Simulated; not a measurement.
# EuAs, r2SCANh: a self-consistent calculation at fixed positions

Program: an electronic-structure code (development build), plane waves with its own PAW datasets. The cell is a known structure type with other elements put in, at an estimated volume. It was generated, and needn't be a real material.

## Input

Lengths are in Å, energies in eV and positions fractional. Keys for the starting density, mixing and convergence are left out.

```yaml
crystal:
  lattice:
    - [0.0, 3.019162, 3.019162]
    - [3.019162, 0.0, 3.019162]
    - [3.019162, 3.019162, 0.0]
  atoms:
    - { symbol: Eu, position: [0.0, 0.0, 0.0], spin: 7.0 }
    - { symbol: As, position: [0.5, 0.5, 0.5] }
kpoints:
  mp_grid: { grid: [3, 3, 3], shift: [0, 0, 0] }
magnetization:
  spin_polarized: true
scf:
  occupations: { method: fermi_dirac }
hamiltonian:
  pseudopotentials: { kind: paw }
  xc: r2scanh
basis:
  ecutwfc: 500
```

## Result

The hybrid ran on the mesh above. Its free energy and density were then corrected to a 5×5×5 mesh, by adding the change that an r2SCAN run showed between the two meshes.

- Free energy: -13645.9350 eV per cell, -6822.9675 eV per atom (its zero depends on the PAW datasets)
- Valence electrons: 32
- Spin: collinear
- Total spin moment of the cell: about 6.2 μB

Electrons near each atom are the smooth valence density's integral over a sphere (radii in Å: Eu 1.40, As 1.40). The spheres may overlap, only waves up to 11 Å⁻¹ are summed, and the values aren't ionic charges. The spin moments are the program's own, from other spheres that don't overlap.

| Atom | Electrons | Spin moment, μB |
|---|---|---|
| Eu 1 | 14.71 | 6.52 |
| As 2 | 14.17 | -0.28 |

Long-wave Fourier components of the smooth valence density, as the integral over the cell of the density times exp(-iG·r), in electrons:

| h k l | d, Å | Re | Im |
|---|---|---|---|
| 0 0 1 | 3.486 | -0.25 | 0.00 |
| 0 1 0 | 3.486 | -0.25 | 0.00 |
| 1 0 0 | 3.486 | -0.25 | 0.00 |
| 1 1 1 | 3.486 | -0.25 | 0.00 |
| 0 1 1 | 3.019 | 19.9 | 0.00 |
| 1 0 1 | 3.019 | 19.9 | 0.00 |
| 1 1 0 | 3.019 | 19.9 | 0.00 |
| 1 2 1 | 2.135 | 14.2 | 0.00 |
| 2 1 1 | 2.135 | 14.2 | 0.00 |
| 0 1 -1 | 2.135 | 14.2 | 0.00 |
| 1 0 -1 | 2.135 | 14.2 | 0.00 |
| 1 1 2 | 2.135 | 14.2 | 0.00 |
| 1 -1 0 | 2.135 | 14.2 | 0.00 |
| 0 1 2 | 1.821 | -1.31 | 0.00 |

This state isn't known to be the ground state. The atoms' spin moments are those before the correction to the finer mesh.
